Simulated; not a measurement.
# Tl2NdS2, r2SCAN: a self-consistent calculation at fixed positions

Program: an electronic-structure code (development build), plane waves with its own PAW datasets. The cell is a known structure type with other elements put in, at an estimated volume. It was generated, and needn't be a real material.

## Input

Lengths are in Å, energies in eV and positions fractional. Keys for the starting density, mixing and convergence are left out.

```yaml
crystal:
  lattice:
    - [0.0, 4.617656, 0.0]
    - [4.617656, 0.0, 0.0]
    - [2.308828, 2.308828, -5.324549]
  atoms:
    - { symbol: Tl, position: [0.375, 0.375, 0.25] }
    - { symbol: Tl, position: [0.625, 0.625, 0.75] }
    - { symbol: Nd, position: [0.0, 0.0, 0.0] }
    - { symbol: S, position: [0.75, 0.25, 0.5] }
    - { symbol: S, position: [0.25, 0.75, 0.5] }
kpoints:
  mp_grid: { grid: [4, 4, 4], shift: [0.0, 0.0, 0.0] }
magnetization:
  spin_polarized: false
scf:
  occupations: { method: fermi_dirac }
  lower_state_search: "off"
hamiltonian:
  pseudopotentials: { kind: paw }
  xc: r2scan
basis:
  ecutwfc: 500
```

## Result

- Free energy: -32071.6088 eV per cell, -6414.3218 eV per atom (its zero depends on the PAW datasets)
- Energy extrapolated to zero smearing: -32071.4040 eV per cell
- Valence electrons: 52
- k-points at the start of the run: 13
- Spin: not polarised

Electrons near each atom are the smooth valence density's integral over a sphere (radii in Å: Tl 1.40, Nd 1.40, S 1.32). The spheres may overlap, only waves up to 11 Å⁻¹ are summed, and the values aren't ionic charges.

| Atom | Electrons |
|---|---|
| Tl 1 | 11.51 |
| Tl 2 | 11.51 |
| Nd 3 | 11.47 |
| S 4 | 5.40 |
| S 5 | 5.40 |

Long-wave Fourier components of the smooth valence density, as its integral over the cell times exp(-iG·r), in electrons:

| h k l | d, Å | Re | Im |
|---|---|---|---|
| 0 0 1 | 5.324 | 1.13 | 0.00 |
| 0 1 0 | 4.237 | -3.98 | 0.00 |
| 0 1 1 | 4.237 | -3.98 | 0.00 |
| 1 0 0 | 4.237 | -3.98 | 0.00 |
| 1 0 1 | 4.237 | -3.98 | 0.00 |
| 1 1 1 | 3.265 | 16.2 | 0.00 |
| 1 -1 0 | 3.265 | 16.2 | 0.00 |
| 0 1 2 | 2.814 | 15.1 | 0.00 |
| 0 1 -1 | 2.814 | 15.1 | 0.00 |
| 1 0 2 | 2.814 | 15.1 | 0.00 |
| 1 0 -1 | 2.814 | 15.1 | 0.00 |
| 1 1 0 | 2.784 | 10.7 | 0.00 |
| 1 1 2 | 2.784 | 10.7 | 0.00 |
| 1 -1 1 | 2.784 | 10.7 | 0.00 |

A later search on this cell and these settings reached a state 6.8 meV per atom lower, so the state above isn't the ground state.
